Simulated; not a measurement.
# Si2S2Zr2, Hartree-Fock: a self-consistent calculation at fixed positions

Program: an electronic-structure code (development build), plane waves with its own PAW datasets. The cell matches entry 1538429 of the Crystallography Open Database, at 1.018 times its volume per atom.

## Input

Lengths are in Å, energies in eV and positions fractional. Keys for the starting density, mixing and convergence are left out.

```yaml
crystal:
  lattice:
    - [3.570879, 0.0, 0.0]
    - [0.0, 3.570879, 0.0]
    - [0.0, 0.0, 8.117463]
  atoms:
    - { symbol: Si, position: [0.0, 0.0, 0.0] }
    - { symbol: Si, position: [0.5, 0.5, 0.0] }
    - { symbol: S, position: [0.0, 0.5, 0.622] }
    - { symbol: S, position: [0.5, 0.0, 0.378] }
    - { symbol: Zr, position: [0.0, 0.5, 0.271] }
    - { symbol: Zr, position: [0.5, 0.0, 0.729] }
kpoints:
  mp_grid: { grid: [3, 3, 2], shift: [0, 0, 0] }
magnetization:
  spin_polarized: false
scf:
  occupations: { method: fermi_dirac }
hamiltonian:
  pseudopotentials: { kind: paw }
  xc: hf
basis:
  ecutwfc: 420
```

## Result

The hybrid ran on the mesh above. Its free energy and density were then corrected to a 5×5×3 mesh, by adding the change that a PBE run showed between the two meshes.

- Free energy: -11303.6409 eV per cell, -1883.9401 eV per atom (its zero depends on the PAW datasets)
- Valence electrons: 44
- k-points at the start of the run: 6
- Spin: not polarised

Electrons near each atom are the smooth valence density's integral over a sphere (radii in Å: Si 1.40, S 1.32, Zr 1.40). The spheres may overlap, only waves up to 11 Å⁻¹ are summed, and the values aren't ionic charges.

| Atom | Electrons |
|---|---|
| Si 1 | 3.65 |
| Si 2 | 3.65 |
| S 3 | 5.63 |
| S 4 | 5.63 |
| Zr 5 | 9.77 |
| Zr 6 | 9.77 |

Long-wave Fourier components of the smooth valence density, as its integral over the cell times exp(-iG·r), in electrons:

| h k l | d, Å | Re | Im |
|---|---|---|---|
| 0 0 1 | 8.117 | -3.71 | 0.00 |
| 0 0 2 | 4.059 | -10.6 | 0.00 |
| 0 1 1 | 3.269 | 0.00 | 8.26 |
| 0 1 -1 | 3.269 | 0.00 | -8.26 |
| 1 0 1 | 3.269 | 0.00 | -8.26 |
| 1 0 -1 | 3.269 | 0.00 | 8.26 |
| 0 0 3 | 2.706 | 7.96 | 0.00 |
| 0 1 2 | 2.681 | 0.00 | 1.85 |
| 0 1 -2 | 2.681 | 0.00 | -1.85 |
| 1 0 2 | 2.681 | 0.00 | -1.85 |
| 1 0 -2 | 2.681 | 0.00 | 1.85 |
| 1 1 0 | 2.525 | -11.7 | 0.00 |
| 1 -1 0 | 2.525 | -11.7 | 0.00 |
| 1 1 1 | 2.411 | 4.46 | 0.00 |

This state isn't known to be the ground state.
